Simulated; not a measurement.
# ScGaNi2, ωPBEh: a self-consistent calculation at fixed positions

Program: an electronic-structure code (development build), plane waves with its own PAW datasets. The cell is strained, with displaced atoms. It was generated, and needn't be a real material.

## Input

Lengths are in Å, energies in eV and positions fractional. Keys for the starting density, mixing and convergence are left out.

```yaml
crystal:
  lattice:
    - [0.009095, 2.943895, 2.96843]
    - [2.993086, 0.013816, 2.963709]
    - [3.011436, 2.957524, -0.004533]
  atoms:
    - { symbol: Sc, position: [0.510912, 0.496136, 0.512679] }
    - { symbol: Ga, position: [0.993388, 0.995191, 0.000256] }
    - { symbol: Ni, position: [0.239101, 0.249515, 0.253581], spin: 2.0 }
    - { symbol: Ni, position: [0.755295, 0.761233, 0.733009], spin: -2.0 }
kpoints:
  mp_grid: { grid: [5, 5, 5], shift: [0, 0, 0] }
magnetization:
  spin_polarized: true
scf:
  occupations: { method: cold, width: 0.1035 }
hamiltonian:
  pseudopotentials: { kind: paw }
  xc: wpbeh
basis:
  ecutwfc: 420
```

## Result

- Free energy: -17599.0091 eV per cell, -4399.7523 eV per atom (its zero depends on the PAW datasets)
- Energy extrapolated to zero smearing: -17599.0093 eV per cell
- Valence electrons: 60
- k-points at the start of the run: 63
- Spin: collinear
- Total spin moment of the cell: about 1.3 μB

Electrons near each atom are the smooth valence density's integral over a sphere (radii in Å: Sc 1.40, Ga 1.40, Ni 1.38). The spheres may overlap, only waves up to 11 Å⁻¹ are summed, and the values aren't ionic charges. The spin moments are the program's own, from other spheres that don't overlap.

| Atom | Electrons | Spin moment, μB |
|---|---|---|
| Sc 1 | 9.97 | -0.03 |
| Ga 2 | 12.54 | 0.04 |
| Ni 3 | 17.95 | 0.69 |
| Ni 4 | 17.94 | 0.69 |

Long-wave Fourier components of the smooth valence density, as the integral over the cell of the density times exp(-iG·r), in electrons:

| h k l | d, Å | Re | Im |
|---|---|---|---|
| 0 0 1 | 3.443 | 0.87 | 0.47 |
| 1 1 1 | 3.436 | 2.09 | 1.55 |
| 1 0 0 | 3.422 | 4.22 | 0.92 |
| 0 1 0 | 3.415 | 3.81 | 0.09 |
| 0 1 1 | 2.998 | -11.9 | -0.32 |
| 1 1 0 | 2.968 | -11.8 | 0.81 |
| 1 0 1 | 2.944 | -11.9 | -2.18 |
| 1 0 -1 | 2.112 | 33.3 | -0.17 |
| 1 1 2 | 2.110 | 33.2 | 1.11 |
| 1 2 1 | 2.106 | 33.2 | 0.12 |
| 1 -1 0 | 2.091 | 33.1 | 0.81 |
| 2 1 1 | 2.090 | 33.0 | 0.93 |
| 0 1 -1 | 2.090 | 33.0 | -0.98 |
| 0 1 2 | 1.809 | 4.69 | 0.72 |

This state isn't known to be the ground state.
